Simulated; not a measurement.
# V2Rb2Br6, PBE: a self-consistent calculation at fixed positions

Program: an electronic-structure code (development build), plane waves with its own PAW datasets. The cell is a slab in vacuum. It was generated, and needn't be a real material.

## Input

Lengths are in Å, energies in eV and positions fractional. Keys for the starting density, mixing and convergence are left out.

```yaml
crystal:
  lattice:
    - [12.825933, 0.0, 0.0]
    - [0.085183, 6.25948, 0.0]
    - [0.0, 0.0, 14.547968]
  atoms:
    - { symbol: V, position: [0.875756, 0.996928, 0.060995] }
    - { symbol: V, position: [0.877009, 0.548175, 0.052273] }
    - { symbol: Rb, position: [0.530022, 0.732079, 0.062552] }
    - { symbol: Rb, position: [0.23533, 0.277743, 0.05593] }
    - { symbol: Br, position: [0.958337, 0.258207, 0.1946] }
    - { symbol: Br, position: [0.036857, 0.696204, 0.046228] }
    - { symbol: Br, position: [0.43779, 0.233801, 0.173362] }
    - { symbol: Br, position: [0.309887, 0.762685, 0.188944] }
    - { symbol: Br, position: [0.716897, 0.264922, 0.070018] }
    - { symbol: Br, position: [0.801843, 0.651831, 0.203403] }
kpoints:
  mp_grid: { grid: [2, 3, 1], shift: [0.0, 0.5, 0.0] }
magnetization:
  spin_polarized: false
scf:
  occupations: { method: fermi_dirac }
  lower_state_search: "off"
hamiltonian:
  pseudopotentials: { kind: paw }
  xc: pbe
basis:
  ecutwfc: 420
```

## Result

- Free energy: -29062.3566 eV per cell, -2906.2357 eV per atom (its zero depends on the PAW datasets)
- Energy extrapolated to zero smearing: -29062.0430 eV per cell
- Valence electrons: 86
- k-points at the start of the run: 4
- Spin: not polarised

Electrons near each atom are the smooth valence density's integral over a sphere (radii in Å: V 1.40, Rb 1.40, Br 1.40). The spheres may overlap, only waves up to 11 Å⁻¹ are summed, and the values aren't ionic charges.

| Atom | Electrons |
|---|---|
| V 1 | 11.62 |
| V 2 | 12.00 |
| Rb 3 | 7.43 |
| Rb 4 | 7.44 |
| Br 5 | 5.99 |
| Br 6 | 6.16 |
| Br 7 | 6.00 |
| Br 8 | 5.97 |
| Br 9 | 6.04 |
| Br 10 | 6.03 |

Long-wave Fourier components of the smooth valence density, as the integral over the cell of the density times exp(-iG·r), in electrons:

| h k l | d, Å | Re | Im |
|---|---|---|---|
| 0 0 1 | 14.548 | 61.9 | -45.5 |
| 1 0 0 | 12.825 | 15.4 | 15.0 |
| 1 0 1 | 9.620 | 19.0 | 8.57 |
| 1 0 -1 | 9.620 | 8.15 | 17.9 |
| 0 0 2 | 7.274 | 19.9 | -50.3 |
| 2 0 0 | 6.412 | 0.17 | 28.7 |
| 1 0 2 | 6.327 | 19.3 | 2.97 |
| 1 0 -2 | 6.327 | 1.99 | 16.5 |
| 0 1 0 | 6.260 | -6.47 | 2.32 |
| 2 0 1 | 5.868 | 18.6 | 18.8 |
| 2 0 -1 | 5.868 | -17.2 | 17.9 |
| 0 1 1 | 5.750 | -4.45 | 5.35 |
| 0 1 -1 | 5.750 | -4.30 | -0.85 |
| 1 1 0 | 5.656 | -6.28 | -1.54 |

This state isn't known to be the ground state.
